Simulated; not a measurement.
# Ru2Sn8Mg2, r2SCAN: a self-consistent calculation at fixed positions

Program: an electronic-structure code (development build), plane waves with its own PAW datasets. The cell is disordered. It was generated, and needn't be a real material.

## Input

Lengths are in Å, energies in eV and positions fractional. Keys for the starting density, mixing and convergence are left out.

```yaml
crystal:
  lattice:
    - [8.689682, 0.358584, -0.597831]
    - [-1.838265, 4.941578, -2.617526]
    - [-1.847324, 0.027028, 6.5206]
  atoms:
    - { symbol: Ru, position: [0.918354, 0.798117, 0.47114] }
    - { symbol: Ru, position: [0.90937, 0.354495, 0.0921] }
    - { symbol: Sn, position: [0.268751, 0.309049, 0.453576] }
    - { symbol: Sn, position: [0.5943, 0.472399, 0.963432] }
    - { symbol: Sn, position: [0.004403, 0.359481, 0.610385] }
    - { symbol: Sn, position: [0.956703, 0.865968, 0.932856] }
    - { symbol: Sn, position: [0.223015, 0.697334, 0.109833] }
    - { symbol: Sn, position: [0.285131, 0.9011, 0.591198] }
    - { symbol: Sn, position: [0.605962, 0.844247, 0.777912] }
    - { symbol: Sn, position: [0.595549, 0.877037, 0.358653] }
    - { symbol: Mg, position: [0.293125, 0.230254, 0.022993] }
    - { symbol: Mg, position: [0.620853, 0.400781, 0.443482] }
kpoints:
  mp_grid: { grid: [3, 4, 3], shift: [0.5, 0.0, 0.0] }
magnetization:
  spin_polarized: false
scf:
  occupations: { method: methfessel_paxton, width: 0.1478 }
  lower_state_search: "off"
hamiltonian:
  pseudopotentials: { kind: paw }
  xc: r2scan
basis:
  ecutwfc: 500
```

## Result

- Free energy: -63937.7693 eV per cell, -5328.1474 eV per atom (its zero depends on the PAW datasets)
- Energy extrapolated to zero smearing: -63937.7710 eV per cell
- Valence electrons: 164
- k-points at the start of the run: 19
- Spin: not polarised

Electrons near each atom are the smooth valence density's integral over a sphere (radii in Å: Ru 1.40, Sn 1.40, Mg 1.40). The spheres may overlap, only waves up to 11 Å⁻¹ are summed, and the values aren't ionic charges.

| Atom | Electrons |
|---|---|
| Ru 1 | 14.88 |
| Ru 2 | 14.80 |
| Sn 3 | 12.28 |
| Sn 4 | 12.26 |
| Sn 5 | 12.18 |
| Sn 6 | 12.28 |
| Sn 7 | 12.39 |
| Sn 8 | 12.34 |
| Sn 9 | 12.37 |
| Sn 10 | 12.33 |
| Mg 11 | 8.98 |
| Mg 12 | 8.93 |

Long-wave Fourier components of the smooth valence density, as its integral over the cell times exp(-iG·r), in electrons:

| h k l | d, Å | Re | Im |
|---|---|---|---|
| 1 0 0 | 7.494 | 7.90 | 0.37 |
| 1 0 -1 | 6.054 | 5.83 | 4.00 |
| 0 0 1 | 5.654 | -5.86 | -1.45 |
| 1 -1 0 | 5.314 | 7.39 | -1.85 |
| 0 1 -1 | 5.130 | -5.50 | -13.6 |
| 0 1 0 | 5.057 | -4.97 | 10.4 |
| 1 1 -1 | 4.245 | 13.1 | 1.81 |
| 1 -1 1 | 4.222 | -2.58 | 3.91 |
| 2 0 -1 | 4.120 | -2.00 | -9.03 |
| 2 -1 0 | 3.854 | -13.1 | 1.98 |
| 1 0 1 | 3.756 | 0.31 | 2.56 |
| 2 0 0 | 3.747 | 4.59 | -3.09 |
| 1 -1 -1 | 3.597 | -1.21 | -7.30 |
| 1 1 0 | 3.571 | -11.2 | -6.74 |

This state isn't known to be the ground state.
